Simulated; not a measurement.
# KI, r2SCAN: a self-consistent calculation at fixed positions

Program: an electronic-structure code (development build), plane waves with its own PAW datasets. The cell matches entry 9008654 of the Crystallography Open Database, at 0.972 times its volume per atom.

## Input

Lengths are in Å, energies in eV and positions fractional. Keys for the starting density, mixing and convergence are left out.

```yaml
crystal:
  lattice:
    - [0.0, 3.49944, 3.49944]
    - [3.49944, 0.0, 3.49944]
    - [3.49944, 3.49944, 0.0]
  atoms:
    - { symbol: K, position: [0.0, 0.0, 0.0] }
    - { symbol: I, position: [0.5, 0.5, 0.5] }
kpoints:
  mp_grid: { grid: [5, 5, 5], shift: [0.0, 0.0, 0.0] }
magnetization:
  spin_polarized: false
scf:
  occupations: { method: fermi_dirac, width: 0.1383 }
  lower_state_search: "off"
hamiltonian:
  pseudopotentials: { kind: paw }
  xc: r2scan
basis:
  ecutwfc: 500
```

## Result

- Free energy: -9073.9157 eV per cell, -4536.9578 eV per atom (its zero depends on the PAW datasets)
- Energy extrapolated to zero smearing: -9073.9157 eV per cell
- Valence electrons: 26
- k-points at the start of the run: 10
- Spin: not polarised

Electrons near each atom are the smooth valence density's integral over a sphere (radii in Å: K 1.40, I 1.40). The spheres may overlap, only waves up to 11 Å⁻¹ are summed, and the values aren't ionic charges.

| Atom | Electrons |
|---|---|
| K 1 | 7.82 |
| I 2 | 15.15 |

Long-wave Fourier components of the smooth valence density, as its integral over the cell times exp(-iG·r), in electrons:

| h k l | d, Å | Re | Im |
|---|---|---|---|
| 0 0 1 | 4.041 | -6.34 | 0.00 |
| 0 1 0 | 4.041 | -6.34 | 0.00 |
| 1 0 0 | 4.041 | -6.34 | 0.00 |
| 1 1 1 | 4.041 | -6.34 | 0.00 |
| 0 1 1 | 3.499 | 17.2 | 0.00 |
| 1 0 1 | 3.499 | 17.2 | 0.00 |
| 1 1 0 | 3.499 | 17.2 | 0.00 |
| 1 2 1 | 2.474 | 12.4 | 0.00 |
| 2 1 1 | 2.474 | 12.4 | 0.00 |
| 0 1 -1 | 2.474 | 12.4 | 0.00 |
| 1 0 -1 | 2.474 | 12.4 | 0.00 |
| 1 1 2 | 2.474 | 12.4 | 0.00 |
| 1 -1 0 | 2.474 | 12.4 | 0.00 |
| 0 1 2 | 2.110 | -3.62 | 0.00 |

This state isn't known to be the ground state.
